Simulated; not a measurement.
# K4Ni2In4, a composed functional +U: a self-consistent calculation at fixed positions

Program: an electronic-structure code (development build), plane waves with its own PAW datasets. The cell is a known structure type with other elements put in, at an estimated volume. It was generated, and needn't be a real material.

## Input

Lengths are in Å, energies in eV and positions fractional. Keys for the starting density, mixing and convergence are left out.

```yaml
crystal:
  lattice:
    - [6.735793, 0.0, 0.0]
    - [3.367897, -7.148531, 0.0]
    - [0.0, 0.0, -5.912413]
  atoms:
    - { symbol: K, position: [0.78674, 0.42652, 0.75] }
    - { symbol: K, position: [0.21326, 0.57348, 0.25] }
    - { symbol: K, position: [0.41364, 0.17272, 0.75] }
    - { symbol: K, position: [0.58636, 0.82728, 0.25] }
    - { symbol: Ni, position: [0.0, 0.0, 0.0] }
    - { symbol: Ni, position: [0.0, 0.0, 0.5] }
    - { symbol: In, position: [0.27219, 0.79576, 0.75] }
    - { symbol: In, position: [0.72781, 0.20424, 0.25] }
    - { symbol: In, position: [0.06795, 0.20424, 0.25] }
    - { symbol: In, position: [0.93205, 0.79576, 0.75] }
kpoints:
  mp_grid: { grid: [3, 3, 3], shift: [0.0, 0.5, 0.5] }
magnetization:
  spin_polarized: false
scf:
  occupations: { method: fermi_dirac }
  lower_state_search: "off"
hamiltonian:
  pseudopotentials: { kind: paw }
  xc:
    exchange: { pbe: { weight: 1.0, kappa: 0.865, mu: 0.161 } }
    correlation: lda
  hubbard:
    projectors: all-electron-ortho-atomic
    sites: [{ species: Ni, l: d, u_eff: 4.7 }]
basis:
  ecutwfc: 420
```

## Result

- Free energy: -40280.6479 eV per cell, -4028.0648 eV per atom (its zero depends on the PAW datasets)
- Energy extrapolated to zero smearing: -40280.5327 eV per cell
- Valence electrons: 124
- k-points at the start of the run: 8
- Spin: not polarised

Electrons near each atom are the smooth valence density's integral over a sphere (radii in Å: K 1.40, Ni 1.38, In 1.40). The spheres may overlap, only waves up to 11 Å⁻¹ are summed, and the values aren't ionic charges.

| Atom | Electrons |
|---|---|
| K 1 | 7.87 |
| K 2 | 7.87 |
| K 3 | 7.84 |
| K 4 | 7.84 |
| Ni 5 | 18.04 |
| Ni 6 | 18.04 |
| In 7 | 11.89 |
| In 8 | 11.89 |
| In 9 | 11.89 |
| In 10 | 11.89 |

Eigenvalues of the Hubbard occupation matrices (for one spin):

- Ni 5 3d: 0.90 0.91 0.91 0.94 0.96
- Ni 6 3d: 0.90 0.91 0.91 0.94 0.96

Long-wave Fourier components of the smooth valence density, as its integral over the cell times exp(-iG·r), in electrons:

| h k l | d, Å | Re | Im |
|---|---|---|---|
| 0 1 0 | 7.149 | 40.7 | 0.00 |
| 1 0 0 | 6.093 | 41.5 | 0.00 |
| 1 1 0 | 6.093 | 41.5 | 0.00 |
| 0 1 1 | 4.556 | -20.8 | 0.00 |
| 0 1 -1 | 4.556 | 20.8 | 0.00 |
| 1 0 1 | 4.243 | 5.11 | 0.00 |
| 1 0 -1 | 4.243 | -5.11 | 0.00 |
| 1 1 1 | 4.243 | -5.11 | 0.00 |
| 1 1 -1 | 4.243 | 5.11 | 0.00 |
| 1 2 0 | 3.890 | 17.2 | 0.00 |
| 1 -1 0 | 3.890 | 17.2 | 0.00 |
| 0 2 0 | 3.574 | 0.69 | 0.00 |
| 2 1 0 | 3.368 | 33.4 | 0.00 |
| 1 2 1 | 3.250 | -33.5 | 0.00 |

This state isn't known to be the ground state.
